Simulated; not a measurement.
# SnVFe2, LDA with spin-orbit coupling: a self-consistent calculation at fixed positions

Program: an electronic-structure code (development build), plane waves with its own PAW datasets. The cell matches entry 1523356 of the Crystallography Open Database, at 0.984 times its volume per atom.

## Input

Lengths are in Å, energies in eV and positions fractional. Keys for the starting density, mixing and convergence are left out.

```yaml
crystal:
  lattice:
    - [0.0, 2.963932, 2.963932]
    - [2.963932, 0.0, 2.963932]
    - [2.963932, 2.963932, 0.0]
  atoms:
    - { symbol: Sn, position: [0.0, 0.0, 0.0] }
    - { symbol: V, position: [0.5, 0.5, 0.5] }
    - { symbol: Fe, position: [0.25, 0.25, 0.25] }
    - { symbol: Fe, position: [0.75, 0.75, 0.75] }
kpoints:
  mp_grid: { grid: [5, 5, 5], shift: [0.0, 0.0, 0.0] }
magnetization:
  noncollinear: true
  spin_orbit: true
scf:
  occupations: { method: fermi_dirac }
hamiltonian:
  pseudopotentials: { kind: paw_fr }
  xc: lda
basis:
  ecutwfc: 420
```

## Result

- Free energy: -17582.8315 eV per cell, -4395.7079 eV per atom (its zero depends on the PAW datasets)
- Energy extrapolated to zero smearing: -17582.7363 eV per cell
- Valence electrons: 59
- k-points at the start of the run: 10
- Spin: spinor wavefunctions, with every site's spin moment under 0.01 μB

Electrons near each atom are the smooth valence density's integral over a sphere (radii in Å: Sn 1.40, V 1.40, Fe 1.40). The spheres may overlap, only waves up to 11 Å⁻¹ are summed, and the values aren't ionic charges.

| Atom | Electrons |
|---|---|
| Sn 1 | 12.86 |
| V 2 | 12.47 |
| Fe 3 | 16.12 |
| Fe 4 | 16.12 |

Long-wave Fourier components of the smooth valence density, as the integral over the cell of the density times exp(-iG·r), in electrons:

| h k l | d, Å | Re | Im |
|---|---|---|---|
| 0 0 1 | 3.422 | -0.04 | 0.00 |
| 0 1 0 | 3.422 | -0.04 | 0.00 |
| 1 0 0 | 3.422 | -0.04 | 0.00 |
| 1 1 1 | 3.422 | -0.04 | 0.00 |
| 0 1 1 | 2.964 | -6.51 | 0.00 |
| 1 0 1 | 2.964 | -6.51 | 0.00 |
| 1 1 0 | 2.964 | -6.51 | 0.00 |
| 0 1 -1 | 2.096 | 29.0 | 0.00 |
| 1 0 -1 | 2.096 | 29.0 | 0.00 |
| 1 1 2 | 2.096 | 29.0 | 0.00 |
| 1 2 1 | 2.096 | 29.0 | 0.00 |
| 1 -1 0 | 2.096 | 29.0 | 0.00 |
| 2 1 1 | 2.096 | 29.0 | 0.00 |
| 0 1 2 | 1.787 | -0.46 | 0.00 |

A later search on this cell and these settings reached a state 4.0 meV per atom lower, so the state above isn't the ground state.
